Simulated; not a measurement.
# Zr2Al4C5, r2SCAN: a self-consistent calculation at fixed positions

Program: an electronic-structure code (development build), plane waves with its own PAW datasets. The cell is strained, with displaced atoms. It was generated, and needn't be a real material.

## Input

Lengths are in Å, energies in eV and positions fractional. Keys for the starting density, mixing and convergence are left out.

```yaml
crystal:
  lattice:
    - [3.440024, -0.008637, 0.087767]
    - [-1.727492, 2.78196, -0.001559]
    - [-1.361857, 1.131024, 13.593848]
  atoms:
    - { symbol: Zr, position: [0.636176, 0.350782, 0.888409] }
    - { symbol: Al, position: [0.180377, 0.83363, 0.524997] }
    - { symbol: Al, position: [0.37565, 0.631923, 0.057108] }
    - { symbol: C, position: [0.996561, 0.014708, 0.999426] }
    - { symbol: C, position: [0.258184, 0.738027, 0.796508] }
    - { symbol: Al, position: [0.090369, 0.920084, 0.212015] }
    - { symbol: Zr, position: [0.928396, 0.104347, 0.700674] }
    - { symbol: C, position: [0.553457, 0.495401, 0.596604] }
    - { symbol: C, position: [0.393336, 0.599818, 0.190343] }
    - { symbol: Al, position: [0.450244, 0.566308, 0.342914] }
    - { symbol: C, position: [0.10077, 0.868038, 0.388241] }
kpoints:
  mp_grid: { grid: [6, 6, 2], shift: [0.5, 0.0, 0.5] }
magnetization:
  spin_polarized: false
scf:
  occupations: { method: fermi_dirac }
  lower_state_search: "off"
hamiltonian:
  pseudopotentials: { kind: paw }
  xc: r2scan
basis:
  ecutwfc: 500
```

## Result

- Free energy: -11814.1094 eV per cell, -1074.0099 eV per atom (its zero depends on the PAW datasets)
- Energy extrapolated to zero smearing: -11814.0796 eV per cell
- Valence electrons: 56
- k-points at the start of the run: 36
- Spin: not polarised

Electrons near each atom are the smooth valence density's integral over a sphere (radii in Å: Zr 1.40, Al 1.40, C 1.06). The spheres may overlap, only waves up to 11 Å⁻¹ are summed, and the values aren't ionic charges.

| Atom | Electrons |
|---|---|
| Zr 1 | 10.29 |
| Al 2 | 2.70 |
| Al 3 | 3.18 |
| C 4 | 3.94 |
| C 5 | 3.99 |
| Al 6 | 3.10 |
| Zr 7 | 10.28 |
| C 8 | 3.87 |
| C 9 | 4.30 |
| Al 10 | 2.96 |
| C 11 | 4.04 |

Long-wave Fourier components of the smooth valence density, as the integral over the cell of the density times exp(-iG·r), in electrons:

| h k l | d, Å | Re | Im |
|---|---|---|---|
| 0 0 1 | 13.605 | 4.53 | 12.6 |
| 0 0 2 | 6.803 | -5.87 | 2.80 |
| 0 0 3 | 4.535 | 2.66 | 2.09 |
| 0 0 4 | 3.401 | -4.36 | 7.04 |
| 1 0 0 | 2.919 | 1.28 | 1.07 |
| 1 -1 -1 | 2.917 | -1.49 | -0.68 |
| 1 -1 0 | 2.913 | 4.88 | -0.75 |
| 1 0 -1 | 2.861 | 3.46 | 0.11 |
| 1 0 1 | 2.847 | -8.40 | 3.52 |
| 1 -1 -2 | 2.796 | -8.93 | -1.17 |
| 1 -1 1 | 2.784 | -1.91 | -1.97 |
| 0 1 0 | 2.765 | 0.48 | -1.68 |
| 0 1 1 | 2.763 | 4.79 | -1.29 |
| 0 0 5 | 2.721 | 0.93 | 0.39 |

This state isn't known to be the ground state.
